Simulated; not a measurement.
# MnI, r2SCAN: a self-consistent calculation at fixed positions

Program: an electronic-structure code (development build), plane waves with its own PAW datasets. The cell is a known structure type with other elements put in, then strained and with its atoms displaced. It was generated, and needn't be a real material.

## Input

Lengths are in Å, energies in eV and positions fractional. Keys for the starting density, mixing and convergence are left out.

```yaml
crystal:
  lattice:
    - [-0.051794, 2.985893, 2.973636]
    - [3.015012, -0.070432, 2.992274]
    - [3.042082, 3.031601, -0.097502]
  atoms:
    - { symbol: Mn, position: [0.991827, 0.005182, 0.979386] }
    - { symbol: I, position: [0.289387, 0.203468, 0.285168] }
kpoints:
  mp_grid: { grid: [5, 5, 5], shift: [0.5, 0.0, 0.5] }
magnetization:
  spin_polarized: false
scf:
  occupations: { method: fermi_dirac, width: 0.0156 }
  lower_state_search: "off"
hamiltonian:
  pseudopotentials: { kind: paw }
  xc: r2scan
basis:
  ecutwfc: 500
```

## Result

- Free energy: -11429.0724 eV per cell, -5714.5362 eV per atom (its zero depends on the PAW datasets)
- Energy extrapolated to zero smearing: -11429.0707 eV per cell
- Valence electrons: 32
- k-points at the start of the run: 63
- Spin: not polarised

Electrons near each atom are the smooth valence density's integral over a sphere (radii in Å: Mn 1.40, I 1.40). The spheres may overlap, only waves up to 11 Å⁻¹ are summed, and the values aren't ionic charges.

| Atom | Electrons |
|---|---|
| Mn 1 | 14.36 |
| I 2 | 15.20 |

Long-wave Fourier components of the smooth valence density, as its integral over the cell times exp(-iG·r), in electrons:

| h k l | d, Å | Re | Im |
|---|---|---|---|
| 0 0 1 | 3.579 | 8.83 | -9.75 |
| 0 1 0 | 3.537 | 14.7 | -11.3 |
| 1 0 0 | 3.508 | 8.54 | -10.4 |
| 1 1 1 | 3.429 | 13.1 | 12.7 |
| 0 1 1 | 3.054 | 0.31 | 0.27 |
| 1 0 1 | 3.042 | 1.28 | 6.50 |
| 1 1 0 | 3.029 | 0.36 | -0.27 |
| 0 1 -1 | 2.189 | 14.5 | 2.21 |
| 1 0 -1 | 2.179 | 15.3 | -0.82 |
| 1 -1 0 | 2.165 | 14.3 | -2.97 |
| 1 1 2 | 2.146 | 14.3 | -0.50 |
| 1 2 1 | 2.123 | 15.0 | 1.74 |
| 2 1 1 | 2.107 | 14.1 | -1.24 |
| 1 1 -1 | 1.860 | 8.47 | -6.39 |

This state isn't known to be the ground state.
